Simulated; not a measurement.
# TbBi2ClO4, a composed functional: a self-consistent calculation at fixed positions

Program: an electronic-structure code (development build), plane waves with its own PAW datasets. The cell is a slab in vacuum. It was generated, and needn't be a real material.

## Input

Lengths are in Å, energies in eV and positions fractional. Keys for the starting density, mixing and convergence are left out.

```yaml
crystal:
  lattice:
    - [8.78193, 0.0, 0.0]
    - [0.053046, -3.777287, 0.0]
    - [0.0, 0.0, 16.148024]
  atoms:
    - { symbol: Tb, position: [0.015781, 0.958451, 0.070388], spin: 0.55 }
    - { symbol: Bi, position: [0.695431, 0.519272, 0.18335] }
    - { symbol: Bi, position: [0.296478, 0.506339, 0.171597] }
    - { symbol: Cl, position: [0.497689, 0.043774, 0.063541] }
    - { symbol: O, position: [0.826263, 0.979936, 0.184367] }
    - { symbol: O, position: [0.839532, 0.512089, 0.061025] }
    - { symbol: O, position: [0.170762, 0.98809, 0.170383] }
    - { symbol: O, position: [0.138987, 0.451442, 0.059979] }
kpoints:
  mp_grid: { grid: [2, 5, 1], shift: [0.5, 0.5, 0.0] }
magnetization:
  spin_polarized: true
scf:
  occupations: { method: cold, width: 0.1612 }
  lower_state_search: "off"
hamiltonian:
  pseudopotentials: { kind: paw }
  xc: { exchange: { rpbe: 0.46, slater: 0.54 }, correlation: vwn5 }
basis:
  ecutwfc: 420
```

## Result

- Free energy: -37768.4921 eV per cell, -4721.0615 eV per atom (its zero depends on the PAW datasets)
- Valence electrons: 80
- Spin: collinear
- Total spin moment of the cell: about 6.0 μB

Electrons near each atom are the smooth valence density's integral over a sphere (radii in Å: Tb 1.40, Bi 1.40, Cl 1.28, O 0.95). The spheres may overlap, only waves up to 11 Å⁻¹ are summed, and the values aren't ionic charges. The spin moments are the program's own, from other spheres that don't overlap.

| Atom | Electrons | Spin moment, μB |
|---|---|---|
| Tb 1 | 16.91 | 5.86 |
| Bi 2 | 12.71 | -0.01 |
| Bi 3 | 12.73 | -0.01 |
| Cl 4 | 6.12 | -0.01 |
| O 5 | 5.61 | 0.00 |
| O 6 | 5.53 | 0.08 |
| O 7 | 5.72 | 0.01 |
| O 8 | 5.67 | 0.05 |

Long-wave Fourier components of the smooth valence density, as its integral over the cell times exp(-iG·r), in electrons:

| h k l | d, Å | Re | Im |
|---|---|---|---|
| 0 0 1 | 16.148 | 52.3 | -51.8 |
| 1 0 0 | 8.781 | 14.9 | -1.40 |
| 0 0 2 | 8.074 | 0.61 | -56.4 |
| 1 0 1 | 7.714 | 14.5 | -7.46 |
| 1 0 -1 | 7.714 | 14.6 | 2.60 |
| 1 0 2 | 5.944 | 9.53 | -13.7 |
| 1 0 -2 | 5.944 | 14.8 | 8.29 |
| 0 0 3 | 5.383 | -23.2 | -23.8 |
| 1 0 3 | 4.589 | 1.46 | -15.0 |
| 1 0 -3 | 4.589 | 10.5 | 16.2 |
| 2 0 0 | 4.391 | -7.05 | -4.07 |
| 2 0 1 | 4.237 | 1.95 | 10.3 |
| 2 0 -1 | 4.237 | 6.26 | -16.6 |
| 0 0 4 | 4.037 | -9.75 | 0.28 |

This state isn't known to be the ground state. An open f shell has many self-consistent states, and a run often ends in a higher one.
